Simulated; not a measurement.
# B2W, PBE: a self-consistent calculation at fixed positions

Program: an electronic-structure code (development build), plane waves with its own PAW datasets. The cell is a known structure type with other elements put in, at an estimated volume. It was generated, and needn't be a real material.

## Input

Lengths are in Å, energies in eV and positions fractional. Keys for the starting density, mixing and convergence are left out.

```yaml
crystal:
  lattice:
    - [0.0, 2.739851, 0.0]
    - [2.739851, 0.0, 0.0]
    - [1.369925, 1.369925, -3.3376]
  atoms:
    - { symbol: B, position: [0.3347, 0.3347, 0.3306] }
    - { symbol: B, position: [0.6653, 0.6653, 0.6694] }
    - { symbol: W, position: [0.0, 0.0, 0.0] }
kpoints:
  mp_grid: { grid: [7, 7, 5], shift: [0.0, 0.0, 0.5] }
magnetization:
  spin_polarized: false
scf:
  occupations: { method: fermi_dirac, width: 0.0741 }
  lower_state_search: "off"
hamiltonian:
  pseudopotentials: { kind: paw }
  xc: pbe
basis:
  ecutwfc: 420
```

## Result

- Free energy: -10694.0904 eV per cell, -3564.6968 eV per atom (its zero depends on the PAW datasets)
- Energy extrapolated to zero smearing: -10694.0762 eV per cell
- Valence electrons: 20
- k-points at the start of the run: 72
- Spin: not polarised

Electrons near each atom are the smooth valence density's integral over a sphere (radii in Å: B 1.15, W 1.40). The spheres may overlap, only waves up to 11 Å⁻¹ are summed, and the values aren't ionic charges.

| Atom | Electrons |
|---|---|
| B 1 | 3.26 |
| B 2 | 3.26 |
| W 3 | 13.58 |

Long-wave Fourier components of the smooth valence density, as its integral over the cell times exp(-iG·r), in electrons:

| h k l | d, Å | Re | Im |
|---|---|---|---|
| 0 0 1 | 3.338 | 6.76 | 0.00 |
| 0 1 1 | 2.535 | 4.92 | 0.00 |
| 1 0 1 | 2.535 | 4.92 | 0.00 |
| 0 1 0 | 2.535 | 4.92 | 0.00 |
| 1 0 0 | 2.535 | 4.92 | 0.00 |
| 1 1 1 | 1.937 | 4.51 | 0.00 |
| 1 -1 0 | 1.937 | 4.49 | 0.00 |
| 0 1 2 | 1.727 | 3.21 | 0.00 |
| 1 0 2 | 1.727 | 3.21 | 0.00 |
| 0 1 -1 | 1.727 | 3.20 | 0.00 |
| 1 0 -1 | 1.727 | 3.20 | 0.00 |
| 1 -1 1 | 1.675 | 2.37 | 0.00 |
| 1 -1 -1 | 1.675 | 2.37 | 0.00 |
| 1 1 0 | 1.675 | 2.37 | 0.00 |

This state isn't known to be the ground state.
